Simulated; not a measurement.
# NaO2Rh, B3LYP: a self-consistent calculation at fixed positions

Program: an electronic-structure code (development build), plane waves with its own PAW datasets. The cell matches entry 1540092 of the Crystallography Open Database, at 1.026 times its volume per atom.

## Input

Lengths are in Å, energies in eV and positions fractional. Keys for the starting density, mixing and convergence are left out.

```yaml
crystal:
  lattice:
    - [3.123978, 0.0, 0.0]
    - [-1.561989, 2.705447, 0.0]
    - [0.0, -1.803628, 5.220748]
  atoms:
    - { symbol: Na, position: [0.0, 0.0, 0.0] }
    - { symbol: O, position: [0.234, 0.468, 0.702] }
    - { symbol: O, position: [0.766, 0.532, 0.298] }
    - { symbol: Rh, position: [0.5, 0.0, 0.5], spin: 1.0 }
kpoints:
  mp_grid: { grid: [4, 4, 2], shift: [0, 0, 0] }
magnetization:
  spin_polarized: true
scf:
  occupations: { method: fermi_dirac }
hamiltonian:
  pseudopotentials: { kind: paw }
  xc: b3lyp
basis:
  ecutwfc: 420
```

## Result

The hybrid ran on the mesh above. Its free energy and density were then corrected to a 7×7×4 mesh, by adding the change that a BLYP run showed between the two meshes.

- Free energy: -9043.5805 eV per cell, -2260.8951 eV per atom (its zero depends on the PAW datasets)
- Valence electrons: 38
- k-points at the start of the run: 14
- Spin: collinear, with every site's spin moment under 0.01 μB

Electrons near each atom are the smooth valence density's integral over a sphere (radii in Å: Na 1.40, O 0.95, Rh 1.40). The spheres may overlap, only waves up to 11 Å⁻¹ are summed, and the values aren't ionic charges.

| Atom | Electrons |
|---|---|
| Na 1 | 8.48 |
| O 2 | 5.71 |
| O 3 | 5.71 |
| Rh 4 | 16.46 |

Long-wave Fourier components of the smooth valence density, as its integral over the cell times exp(-iG·r), in electrons:

| h k l | d, Å | Re | Im |
|---|---|---|---|
| 0 0 1 | 5.221 | -9.61 | 0.00 |
| 0 1 -1 | 2.666 | -2.42 | 0.00 |
| 1 0 0 | 2.666 | -2.42 | 0.00 |
| 1 -1 0 | 2.666 | -2.42 | 0.00 |
| 0 0 2 | 2.610 | 8.84 | 0.00 |
| 0 1 0 | 2.557 | 7.56 | 0.00 |
| 1 0 -1 | 2.557 | 7.56 | 0.00 |
| 1 -1 1 | 2.557 | 7.56 | 0.00 |
| 1 0 1 | 2.226 | 19.9 | 0.00 |
| 1 -1 -1 | 2.226 | 19.9 | 0.00 |
| 0 1 -2 | 2.226 | 19.9 | 0.00 |
| 0 1 1 | 2.047 | 1.40 | 0.00 |
| 1 0 -2 | 2.047 | 1.40 | 0.00 |
| 1 -1 2 | 2.047 | 1.40 | 0.00 |

This state isn't known to be the ground state.
